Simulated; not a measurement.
# Ga8Se8, LDA: a self-consistent calculation at fixed positions

Program: an electronic-structure code (development build), plane waves with its own PAW datasets. The cell is a slab in vacuum. It was generated, and needn't be a real material.

## Input

Lengths are in Å, energies in eV and positions fractional. Keys for the starting density, mixing and convergence are left out.

```yaml
crystal:
  lattice:
    - [3.751833, 0.0, 0.0]
    - [-1.983665, 3.182731, 0.0]
    - [0.0, 0.0, 48.71821382]
  atoms:
    - { symbol: Ga, position: [0.419904, 0.815893, 0.34288265] }
    - { symbol: Ga, position: [0.482426, 0.002261, 0.68105692] }
    - { symbol: Ga, position: [0.66301, 0.312855, 0.17616305] }
    - { symbol: Ga, position: [0.769423, 0.57956, 0.51315661] }
    - { symbol: Ga, position: [0.355879, 0.687331, 0.24212893] }
    - { symbol: Ga, position: [0.490586, 0.959088, 0.57935373] }
    - { symbol: Ga, position: [0.747903, 0.475677, 0.41321322] }
    - { symbol: Ga, position: [0.879621, 0.735329, 0.74720516] }
    - { symbol: Se, position: [0.436266, 0.857034, 0.43674667] }
    - { symbol: Se, position: [0.524317, 0.099341, 0.77637991] }
    - { symbol: Se, position: [0.679568, 0.382834, 0.26747576] }
    - { symbol: Se, position: [0.816715, 0.644885, 0.60553064] }
    - { symbol: Se, position: [0.430881, 0.883065, 0.48761612] }
    - { symbol: Se, position: [0.524578, 0.103411, 0.82383695] }
    - { symbol: Se, position: [0.727121, 0.441779, 0.3185257] }
    - { symbol: Se, position: [0.829915, 0.683254, 0.65804143] }
kpoints:
  mp_grid: { grid: [6, 6, 1], shift: [0.0, 0.0, 0.0] }
magnetization:
  spin_polarized: false
scf:
  occupations: { method: fermi_dirac }
hamiltonian:
  pseudopotentials: { kind: paw }
  xc: lda
basis:
  ecutwfc: 420
efield:
  axis: 3
  dipole_correction: true
```

## Result

- Free energy: -72720.0076 eV per cell, -4545.0005 eV per atom (its zero depends on the PAW datasets)
- Energy extrapolated to zero smearing: -72719.9204 eV per cell
- Valence electrons: 232
- k-points at the start of the run: 20
- Spin: not polarised

Electrons near each atom are the smooth valence density's integral over a sphere (radii in Å: Ga 1.40, Se 1.40). The spheres may overlap, only waves up to 11 Å⁻¹ are summed, and the values aren't ionic charges.

| Atom | Electrons |
|---|---|
| Ga 1 | 12.06 |
| Ga 2 | 12.08 |
| Ga 3 | 11.49 |
| Ga 4 | 11.99 |
| Ga 5 | 12.01 |
| Ga 6 | 11.96 |
| Ga 7 | 12.10 |
| Ga 8 | 11.89 |
| Se 9 | 15.23 |
| Se 10 | 15.12 |
| Se 11 | 15.15 |
| Se 12 | 15.11 |
| Se 13 | 15.16 |
| Se 14 | 14.76 |
| Se 15 | 15.19 |
| Se 16 | 15.17 |

Long-wave Fourier components of the smooth valence density, as its integral over the cell times exp(-iG·r), in electrons:

| h k l | d, Å | Re | Im |
|---|---|---|---|
| 0 0 1 | 48.718 | -92.4 | 5.34 |
| 0 0 2 | 24.359 | -47.4 | 5.73 |
| 0 0 3 | 16.239 | -3.41 | 0.85 |
| 0 0 4 | 12.180 | 20.1 | -8.47 |
| 0 0 5 | 9.744 | 13.0 | -20.6 |
| 0 0 6 | 8.120 | 9.49 | 39.0 |
| 0 0 7 | 6.960 | -8.31 | -11.2 |
| 0 0 8 | 6.090 | -10.7 | -8.96 |
| 0 0 9 | 5.413 | 3.35 | -3.90 |
| 0 0 10 | 4.872 | -4.83 | 4.59 |
| 0 0 11 | 4.429 | -38.7 | 20.3 |
| 0 0 12 | 4.060 | 95.1 | -29.3 |
| 0 0 13 | 3.748 | -36.1 | 8.40 |
| 0 0 14 | 3.480 | -29.5 | 4.57 |

This state isn't known to be the ground state.
